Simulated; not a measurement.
# Cs2NaVCl6, LDA: a self-consistent calculation at fixed positions

Program: an electronic-structure code (development build), plane waves with its own PAW datasets. The cell matches entry 4514492 of the Crystallography Open Database, at 1.014 times its volume per atom.

## Input

Lengths are in Å, energies in eV and positions fractional. Keys for the starting density, mixing and convergence are left out.

```yaml
crystal:
  lattice:
    - [0.0, 5.19891787, 5.19891787]
    - [5.19891787, 0.0, 5.19891787]
    - [5.19891787, 5.19891787, 0.0]
  atoms:
    - { symbol: Cs, position: [0.25, 0.25, 0.25] }
    - { symbol: Cs, position: [0.75, 0.75, 0.75] }
    - { symbol: Na, position: [0.5, 0.5, 0.5] }
    - { symbol: V, position: [0.0, 0.0, 0.0] }
    - { symbol: Cl, position: [0.23135, 0.76865, 0.76865] }
    - { symbol: Cl, position: [0.76865, 0.23135, 0.76865] }
    - { symbol: Cl, position: [0.76865, 0.23135, 0.23135] }
    - { symbol: Cl, position: [0.23135, 0.76865, 0.23135] }
    - { symbol: Cl, position: [0.76865, 0.76865, 0.23135] }
    - { symbol: Cl, position: [0.23135, 0.23135, 0.76865] }
kpoints:
  mp_grid: { grid: [3, 3, 3], shift: [0.0, 0.0, 0.0] }
magnetization:
  spin_polarized: false
scf:
  occupations: { method: fermi_dirac, width: 0.043 }
  lower_state_search: "off"
hamiltonian:
  pseudopotentials: { kind: paw }
  xc: lda
basis:
  ecutwfc: 420
```

## Result

- Free energy: -21617.4529 eV per cell, -2161.7453 eV per atom (its zero depends on the PAW datasets)
- Energy extrapolated to zero smearing: -21617.3913 eV per cell
- Valence electrons: 82
- k-points at the start of the run: 4
- Spin: not polarised

Electrons near each atom are the smooth valence density's integral over a sphere (radii in Å: Cs 1.40, Na 1.40, V 1.40, Cl 1.28). The spheres may overlap, only waves up to 11 Å⁻¹ are summed, and the values aren't ionic charges.

| Atom | Electrons |
|---|---|
| Cs 1 | 6.66 |
| Cs 2 | 6.66 |
| Na 3 | 8.25 |
| V 4 | 12.09 |
| Cl 5 | 6.19 |
| Cl 6 | 6.19 |
| Cl 7 | 6.19 |
| Cl 8 | 6.19 |
| Cl 9 | 6.19 |
| Cl 10 | 6.19 |

Long-wave Fourier components of the smooth valence density, as its integral over the cell times exp(-iG·r), in electrons:

| h k l | d, Å | Re | Im |
|---|---|---|---|
| 0 0 1 | 6.003 | 7.41 | 0.00 |
| 0 1 0 | 6.003 | 7.41 | 0.00 |
| 1 0 0 | 6.003 | 7.41 | 0.00 |
| 1 1 1 | 6.003 | 7.41 | 0.00 |
| 0 1 1 | 5.199 | 18.2 | 0.00 |
| 1 0 1 | 5.199 | 18.2 | 0.00 |
| 1 1 0 | 5.199 | 18.2 | 0.00 |
| 0 1 -1 | 3.676 | 16.3 | 0.00 |
| 1 0 -1 | 3.676 | 16.3 | 0.00 |
| 1 1 2 | 3.676 | 16.3 | 0.00 |
| 1 2 1 | 3.676 | 16.3 | 0.00 |
| 1 -1 0 | 3.676 | 16.3 | 0.00 |
| 2 1 1 | 3.676 | 16.3 | 0.00 |
| 0 1 2 | 3.135 | 0.89 | 0.00 |

This state isn't known to be the ground state.
